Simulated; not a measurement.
# OH, B3LYP5: a self-consistent calculation at fixed positions

Program: an electronic-structure code (development build), plane waves with its own PAW datasets. The system is an isolated atom, molecule or cluster in a periodic box.

## Input

Lengths are in Å, energies in eV and positions fractional. Keys for the starting density, mixing and convergence are left out.

```yaml
crystal:
  lattice:
    - [10.681696, 0.0, 0.0]
    - [0.0, 10.845526, 0.0]
    - [0.0, 0.0, 9.988064]
  atoms:
    - { symbol: O, position: [0.529046006, 0.533388671, 0.501447314], spin: 1.0 }
    - { symbol: H, position: [0.470953994, 0.466611329, 0.498552686] }
kpoints:
  mp_grid: { grid: [1, 1, 1], shift: [0, 0, 0] }
magnetization:
  spin_polarized: true
scf:
  occupations: { method: fermi_dirac }
hamiltonian:
  pseudopotentials: { kind: paw }
  xc: b3lyp5
basis:
  ecutwfc: 420
```

## Result

- Free energy: -581.6404 eV per cell, -290.8202 eV per atom (its zero depends on the PAW datasets)
- Energy extrapolated to zero smearing: -581.6404 eV per cell
- Valence electrons: 7
- k-points at the start of the run: 1
- Spin: collinear
- Total spin moment of the cell: about 1.0 μB

Electrons near each atom are the smooth valence density's integral over a sphere (radii in Å: O 0.95, H 0.66). The spheres may overlap, only waves up to 11 Å⁻¹ are summed, and the values aren't ionic charges. The spin moments are the program's own, from other spheres that don't overlap.

| Atom | Electrons | Spin moment, μB |
|---|---|---|
| O 1 | 5.51 | 0.31 |
| H 2 | 1.09 | -0.01 |

Long-wave Fourier components of the smooth valence density, as its integral over the cell times exp(-iG·r), in electrons:

| h k l | d, Å | Re | Im |
|---|---|---|---|
| 0 1 0 | 10.845 | -6.65 | 1.16 |
| 1 0 0 | 10.682 | -6.69 | 1.01 |
| 0 0 1 | 9.988 | -6.73 | 0.05 |
| 1 1 0 | 7.610 | 6.09 | -2.05 |
| 1 -1 0 | 7.610 | 6.62 | 0.15 |
| 0 1 1 | 7.347 | 6.39 | -1.16 |
| 0 1 -1 | 7.347 | 6.41 | -1.06 |
| 1 0 1 | 7.295 | 6.42 | -1.01 |
| 1 0 -1 | 7.295 | 6.44 | -0.92 |
| 1 1 1 | 6.053 | -5.84 | 2.02 |
| 1 1 -1 | 6.053 | -5.88 | 1.93 |
| 1 -1 1 | 6.053 | -6.37 | -0.09 |
| 1 -1 -1 | 6.053 | -6.37 | -0.19 |
| 0 2 0 | 5.423 | 5.72 | -2.07 |

This state isn't known to be the ground state.
